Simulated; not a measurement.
# Te2U4N4, PBE +U: a self-consistent calculation at fixed positions

Program: an electronic-structure code (development build), plane waves with its own PAW datasets. The cell matches entry 1522360 of the Crystallography Open Database, at 1.024 times its volume per atom.

## Input

Lengths are in Å, energies in eV and positions fractional. Keys for the starting density, mixing and convergence are left out.

```yaml
crystal:
  lattice:
    - [0.0, 0.0, 12.67962183]
    - [3.99841493, 0.0, 0.0]
    - [0.0, 3.99841493, 0.0]
  atoms:
    - { symbol: Te, position: [0.0, 0.0, 0.0] }
    - { symbol: Te, position: [0.5, 0.5, 0.5] }
    - { symbol: U, position: [0.3399, 0.0, 0.0], spin: 2.0 }
    - { symbol: U, position: [0.8399, 0.5, 0.5], spin: 2.0 }
    - { symbol: U, position: [0.1601, 0.5, 0.5], spin: 2.0 }
    - { symbol: U, position: [0.6601, 0.0, 0.0], spin: 2.0 }
    - { symbol: "N", position: [0.25, 0.0, 0.5] }
    - { symbol: "N", position: [0.75, 0.5, 0.0] }
    - { symbol: "N", position: [0.25, 0.5, 0.0] }
    - { symbol: "N", position: [0.75, 0.0, 0.5] }
kpoints:
  mp_grid: { grid: [2, 5, 5], shift: [0.0, 0.5, 0.5] }
magnetization:
  spin_polarized: true
scf:
  occupations: { method: gaussian, width: 0.0195 }
hamiltonian:
  pseudopotentials: { kind: paw }
  xc: pbe
  hubbard:
    projectors: all-electron-ortho-atomic
    sites: [{ species: U, l: f, u_eff: 2.79 }]
basis:
  ecutwfc: 420
```

## Result

- Free energy: -71864.7303 eV per cell, -7186.4730 eV per atom (its zero depends on the PAW datasets)
- Energy extrapolated to zero smearing: -71864.7303 eV per cell
- Valence electrons: 108
- k-points at the start of the run: 26 (the crystal's symmetry wasn't imposed)
- Spin: collinear
- Total spin moment of the cell: about 8.0 μB

Electrons near each atom are the smooth valence density's integral over a sphere (radii in Å: Te 1.40, U 1.40, N 1.02). The spheres may overlap, only waves up to 11 Å⁻¹ are summed, and the values aren't ionic charges. The spin moments are the program's own, from other spheres that don't overlap.

| Atom | Electrons | Spin moment, μB |
|---|---|---|
| Te 1 | 14.20 | -0.04 |
| Te 2 | 14.20 | -0.04 |
| U 3 | 10.97 | 1.68 |
| U 4 | 10.97 | 1.68 |
| U 5 | 10.97 | 1.68 |
| U 6 | 10.97 | 1.68 |
| N 7 | 5.01 | -0.08 |
| N 8 | 5.01 | -0.08 |
| N 9 | 5.01 | -0.08 |
| N 10 | 5.01 | -0.08 |

Long-wave Fourier components of the smooth valence density, as the integral over the cell of the density times exp(-iG·r), in electrons:

| h k l | d, Å | Re | Im |
|---|---|---|---|
| 2 0 0 | 6.340 | -9.65 | 0.00 |
| 1 0 1 | 3.813 | 6.54 | 0.00 |
| 1 0 -1 | 3.813 | 6.54 | 0.00 |
| 1 1 0 | 3.813 | 6.54 | 0.00 |
| 1 -1 0 | 3.813 | 6.54 | 0.00 |
| 4 0 0 | 3.170 | 19.4 | 0.00 |
| 3 0 1 | 2.905 | 38.9 | 0.00 |
| 3 0 -1 | 2.905 | 38.9 | 0.00 |
| 3 1 0 | 2.905 | 38.9 | 0.00 |
| 3 -1 0 | 2.905 | 38.9 | 0.00 |
| 0 1 1 | 2.827 | 24.2 | 0.00 |
| 0 1 -1 | 2.827 | 24.2 | 0.00 |
| 2 1 1 | 2.582 | 21.3 | -0.01 |
| 2 1 -1 | 2.582 | 21.3 | 0.01 |

This state isn't known to be the ground state. An open f shell has many self-consistent states, and a run often ends in a higher one.
